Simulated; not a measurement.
# Zn2S6P2, PBE: a self-consistent calculation at fixed positions

Program: an electronic-structure code (development build), plane waves with its own PAW datasets. The cell is a known structure type with other elements put in, at an estimated volume. It was generated, and needn't be a real material.

## Input

Lengths are in Å, energies in eV and positions fractional. Keys for the starting density, mixing and convergence are left out.

```yaml
crystal:
  lattice:
    - [6.077952, 0.0, 0.0]
    - [-3.038976, 5.263664, 0.0]
    - [0.0, -3.509106, 6.388616]
  atoms:
    - { symbol: Zn, position: [0.16788, 0.33576, 0.50364] }
    - { symbol: Zn, position: [0.83212, 0.66424, 0.49636] }
    - { symbol: S, position: [0.41104, 0.15724, 0.24522] }
    - { symbol: S, position: [0.08798, 0.49902, 0.24522] }
    - { symbol: S, position: [0.7462, 0.83418, 0.24522] }
    - { symbol: S, position: [0.58896, 0.84276, 0.75478] }
    - { symbol: S, position: [0.91202, 0.50098, 0.75478] }
    - { symbol: S, position: [0.2538, 0.16582, 0.75478] }
    - { symbol: P, position: [0.44516, 0.89032, 0.33548] }
    - { symbol: P, position: [0.55484, 0.10968, 0.66452] }
kpoints:
  mp_grid: { grid: [4, 4, 3], shift: [0.0, 0.0, 0.5] }
magnetization:
  spin_polarized: false
scf:
  occupations: { method: fermi_dirac }
  lower_state_search: "off"
hamiltonian:
  pseudopotentials: { kind: paw }
  xc: pbe
basis:
  ecutwfc: 420
```

## Result

- Free energy: -13565.6119 eV per cell, -1356.5612 eV per atom (its zero depends on the PAW datasets)
- Energy extrapolated to zero smearing: -13565.6119 eV per cell
- Valence electrons: 70
- k-points at the start of the run: 26
- Spin: not polarised

Electrons near each atom are the smooth valence density's integral over a sphere (radii in Å: Zn 1.40, S 1.32, P 1.39). The spheres may overlap, only waves up to 11 Å⁻¹ are summed, and the values aren't ionic charges.

| Atom | Electrons |
|---|---|
| Zn 1 | 11.05 |
| Zn 2 | 11.05 |
| S 3 | 5.37 |
| S 4 | 5.37 |
| S 5 | 5.37 |
| S 6 | 5.37 |
| S 7 | 5.37 |
| S 8 | 5.37 |
| P 9 | 5.44 |
| P 10 | 5.44 |

Long-wave Fourier components of the smooth valence density, as the integral over the cell of the density times exp(-iG·r), in electrons:

| h k l | d, Å | Re | Im |
|---|---|---|---|
| 0 0 1 | 6.389 | -24.7 | 0.00 |
| 0 1 -1 | 5.076 | 3.69 | 0.00 |
| 1 0 0 | 5.076 | 3.69 | 0.00 |
| 1 -1 0 | 5.076 | 3.69 | 0.00 |
| 0 1 0 | 4.614 | -5.05 | 0.00 |
| 1 0 -1 | 4.614 | -5.05 | 0.00 |
| 1 -1 1 | 4.614 | -5.05 | 0.00 |
| 0 1 -2 | 3.543 | -8.06 | 0.00 |
| 1 0 1 | 3.543 | -8.06 | 0.00 |
| 1 -1 -1 | 3.543 | -8.06 | 0.00 |
| 0 0 2 | 3.194 | -1.41 | 0.00 |
| 0 1 1 | 3.099 | 9.70 | 0.00 |
| 1 0 -2 | 3.099 | 9.70 | 0.00 |
| 1 -1 2 | 3.099 | 9.70 | 0.00 |

This state isn't known to be the ground state.
